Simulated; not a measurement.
# F6K2Rh, r2SCAN: a self-consistent calculation at fixed positions

Program: an electronic-structure code (development build), plane waves with its own PAW datasets. The cell is a known structure type with other elements put in, at an estimated volume. It was generated, and needn't be a real material.

## Input

Lengths are in Å, energies in eV and positions fractional. Keys for the starting density, mixing and convergence are left out.

```yaml
crystal:
  lattice:
    - [5.748408, 0.0, 0.0]
    - [-2.874204, 4.97827, 0.0]
    - [0.0, 0.0, 4.61815]
  atoms:
    - { symbol: F, position: [0.1626, 0.8374, 0.226] }
    - { symbol: F, position: [0.1626, 0.3252, 0.226] }
    - { symbol: F, position: [0.6748, 0.8374, 0.226] }
    - { symbol: F, position: [0.8374, 0.1626, 0.774] }
    - { symbol: F, position: [0.3252, 0.1626, 0.774] }
    - { symbol: F, position: [0.8374, 0.6748, 0.774] }
    - { symbol: K, position: [0.3333, 0.6667, 0.7088] }
    - { symbol: K, position: [0.6667, 0.3333, 0.2912] }
    - { symbol: Rh, position: [0.0, 0.0, 0.0] }
kpoints:
  mp_grid: { grid: [4, 4, 4], shift: [0.0, 0.0, 0.0] }
magnetization:
  spin_polarized: false
scf:
  occupations: { method: fermi_dirac, width: 0.092 }
  lower_state_search: "off"
hamiltonian:
  pseudopotentials: { kind: paw }
  xc: r2scan
basis:
  ecutwfc: 500
```

## Result

- Free energy: -14363.3691 eV per cell, -1595.9299 eV per atom (its zero depends on the PAW datasets)
- Energy extrapolated to zero smearing: -14363.2569 eV per cell
- Valence electrons: 77
- k-points at the start of the run: 24
- Spin: not polarised

Electrons near each atom are the smooth valence density's integral over a sphere (radii in Å: F 0.96, K 1.40, Rh 1.40). The spheres may overlap, only waves up to 11 Å⁻¹ are summed, and the values aren't ionic charges.

| Atom | Electrons |
|---|---|
| F 1 | 6.72 |
| F 2 | 6.72 |
| F 3 | 6.72 |
| F 4 | 6.72 |
| F 5 | 6.72 |
| F 6 | 6.72 |
| K 7 | 7.81 |
| K 8 | 7.81 |
| Rh 9 | 16.91 |

Long-wave Fourier components of the smooth valence density, as its integral over the cell times exp(-iG·r), in electrons:

| h k l | d, Å | Re | Im |
|---|---|---|---|
| 1 0 0 | 4.978 | 14.4 | 0.00 |
| 0 1 0 | 4.978 | 14.4 | 0.00 |
| 1 -1 0 | 4.978 | 14.4 | 0.00 |
| 0 0 1 | 4.618 | 15.7 | 0.00 |
| 0 1 1 | 3.386 | 13.8 | 0.00 |
| 0 1 -1 | 3.386 | 13.7 | 0.00 |
| 1 0 1 | 3.386 | 13.7 | 0.00 |
| 1 0 -1 | 3.386 | 13.8 | 0.00 |
| 1 -1 1 | 3.386 | 13.8 | 0.00 |
| 1 -1 -1 | 3.386 | 13.7 | 0.00 |
| 1 1 0 | 2.874 | 9.06 | 0.00 |
| 1 -2 0 | 2.874 | 9.06 | 0.00 |
| 2 -1 0 | 2.874 | 9.06 | 0.00 |
| 2 0 0 | 2.489 | -9.93 | 0.00 |

This state isn't known to be the ground state.
